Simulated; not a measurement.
# Cs2V2Ag2Br2, r2SCAN: a self-consistent calculation at fixed positions

Program: an electronic-structure code (development build), plane waves with its own PAW datasets. The cell is a known structure type with other elements put in, then strained and with its atoms displaced. It was generated, and needn't be a real material.

## Input

Lengths are in Å, energies in eV and positions fractional. Keys for the starting density, mixing and convergence are left out.

```yaml
crystal:
  lattice:
    - [4.568106, 0.046462, 0.009915]
    - [2.208744, -7.149017, 0.096753]
    - [-0.015677, 0.089541, -6.893034]
  atoms:
    - { symbol: Cs, position: [0.393507, 0.214892, 0.241217] }
    - { symbol: Cs, position: [0.628776, 0.764361, 0.757591] }
    - { symbol: V, position: [0.312224, 0.409729, 0.783088] }
    - { symbol: V, position: [0.684967, 0.590813, 0.252921] }
    - { symbol: Ag, position: [0.83047, 0.265415, 0.733125] }
    - { symbol: Ag, position: [0.09717, 0.777292, 0.249479] }
    - { symbol: Br, position: [0.993803, 0.005347, 0.496523] }
    - { symbol: Br, position: [0.979105, 0.992146, 0.979156] }
kpoints:
  mp_grid: { grid: [4, 3, 3], shift: [0.5, 0.0, 0.0] }
magnetization:
  spin_polarized: false
scf:
  occupations: { method: cold, width: 0.0359 }
  lower_state_search: "off"
hamiltonian:
  pseudopotentials: { kind: paw }
  xc: r2scan
basis:
  ecutwfc: 500
```

## Result

- Free energy: -37991.5095 eV per cell, -4748.9387 eV per atom (its zero depends on the PAW datasets)
- Energy extrapolated to zero smearing: -37991.5095 eV per cell
- Valence electrons: 96
- k-points at the start of the run: 18
- Spin: not polarised

Electrons near each atom are the smooth valence density's integral over a sphere (radii in Å: Cs 1.40, V 1.40, Ag 1.40, Br 1.40). The spheres may overlap, only waves up to 11 Å⁻¹ are summed, and the values aren't ionic charges.

| Atom | Electrons |
|---|---|
| Cs 1 | 6.74 |
| Cs 2 | 6.75 |
| V 3 | 11.83 |
| V 4 | 11.67 |
| Ag 5 | 18.31 |
| Ag 6 | 18.34 |
| Br 7 | 6.40 |
| Br 8 | 6.32 |

Long-wave Fourier components of the smooth valence density, as its integral over the cell times exp(-iG·r), in electrons:

| h k l | d, Å | Re | Im |
|---|---|---|---|
| 0 1 0 | 7.169 | -4.40 | 0.10 |
| 0 0 1 | 6.891 | 1.10 | 0.32 |
| 0 1 -1 | 5.034 | -33.6 | 5.23 |
| 0 1 1 | 4.905 | 30.6 | -3.50 |
| 1 0 0 | 4.378 | 13.8 | 5.93 |
| 1 1 0 | 4.326 | 21.3 | 3.06 |
| 1 0 1 | 3.701 | -11.2 | -6.75 |
| 1 0 -1 | 3.690 | 7.66 | 0.97 |
| 1 1 -1 | 3.684 | -7.08 | 1.63 |
| 1 1 1 | 3.644 | 3.17 | 5.53 |
| 0 2 0 | 3.585 | -19.4 | 6.61 |
| 0 0 2 | 3.446 | -45.0 | 1.93 |
| 1 -1 0 | 3.337 | 7.11 | -6.77 |
| 1 2 0 | 3.268 | 5.41 | 1.61 |

This state isn't known to be the ground state.
